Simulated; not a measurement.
# C4Rb2Cu2, PBE with spin-orbit coupling: a self-consistent calculation at fixed positions

Program: an electronic-structure code (development build), plane waves with its own PAW datasets. The cell is a known structure type with other elements put in, then strained and with its atoms displaced. It was generated, and needn't be a real material.

## Input

Lengths are in Å, energies in eV and positions fractional. Keys for the starting density, mixing and convergence are left out.

```yaml
crystal:
  lattice:
    - [5.088281, -0.000479, 0.001739]
    - [-0.000479, 5.094338, 0.000361]
    - [0.002695, 0.000559, 7.894226]
  atoms:
    - { symbol: C, position: [0.131234, 0.491373, 0.488201] }
    - { symbol: C, position: [0.508659, 0.11347, 0.996083] }
    - { symbol: C, position: [0.880032, 0.512206, 0.502124] }
    - { symbol: C, position: [0.502288, 0.888739, 0.997386] }
    - { symbol: Rb, position: [0.998165, 0.993897, 0.253352] }
    - { symbol: Rb, position: [0.019734, 0.994801, 0.750538] }
    - { symbol: Cu, position: [0.506139, 0.495022, 8.8e-05], spin: 1, spin_axis: [0.00034, 7.0e-05, 1.0] }
    - { symbol: Cu, position: [0.491164, 0.499975, 0.500821], spin: 1, spin_axis: [0.00034, 7.0e-05, 1.0] }
kpoints:
  mp_grid: { grid: [4, 4, 3], shift: [0.5, 0.5, 0.0] }
magnetization:
  noncollinear: true
  spin_orbit: true
scf:
  occupations: { method: fermi_dirac }
hamiltonian:
  pseudopotentials: { kind: paw_fr }
  xc: pbe
basis:
  ecutwfc: 420
```

## Result

- Free energy: -20787.3919 eV per cell, -2598.4240 eV per atom (its zero depends on the PAW datasets)
- Energy extrapolated to zero smearing: -20787.3919 eV per cell
- Valence electrons: 72
- k-points at the start of the run: 48
- Spin: spinor wavefunctions, with every site's spin moment under 0.01 μB

Electrons near each atom are the smooth valence density's integral over a sphere (radii in Å: C 1.06, Rb 1.40, Cu 1.40). The spheres may overlap, only waves up to 11 Å⁻¹ are summed, and the values aren't ionic charges.

| Atom | Electrons |
|---|---|
| C 1 | 4.23 |
| C 2 | 4.53 |
| C 3 | 4.13 |
| C 4 | 4.51 |
| Rb 5 | 7.45 |
| Rb 6 | 7.45 |
| Cu 7 | 18.58 |
| Cu 8 | 18.76 |

Long-wave Fourier components of the smooth valence density, as its integral over the cell times exp(-iG·r), in electrons:

| h k l | d, Å | Re | Im |
|---|---|---|---|
| 0 0 1 | 7.894 | -0.09 | 0.01 |
| 0 1 0 | 5.094 | -22.8 | -0.03 |
| 1 0 0 | 5.088 | -23.3 | -0.96 |
| 0 1 1 | 4.281 | 11.1 | -0.41 |
| 0 1 -1 | 4.280 | 11.0 | -0.84 |
| 1 0 1 | 4.278 | -10.4 | 1.55 |
| 1 0 -1 | 4.276 | -11.5 | 2.30 |
| 0 0 2 | 3.947 | 33.1 | 0.70 |
| 1 -1 0 | 3.600 | 33.3 | -0.94 |
| 1 1 0 | 3.600 | 33.0 | 0.93 |
| 1 -1 1 | 3.276 | 0.01 | -1.84 |
| 1 1 1 | 3.276 | 0.69 | -0.90 |
| 1 -1 -1 | 3.275 | -1.55 | -1.89 |
| 1 1 -1 | 3.275 | -0.89 | -1.07 |

This state isn't known to be the ground state.
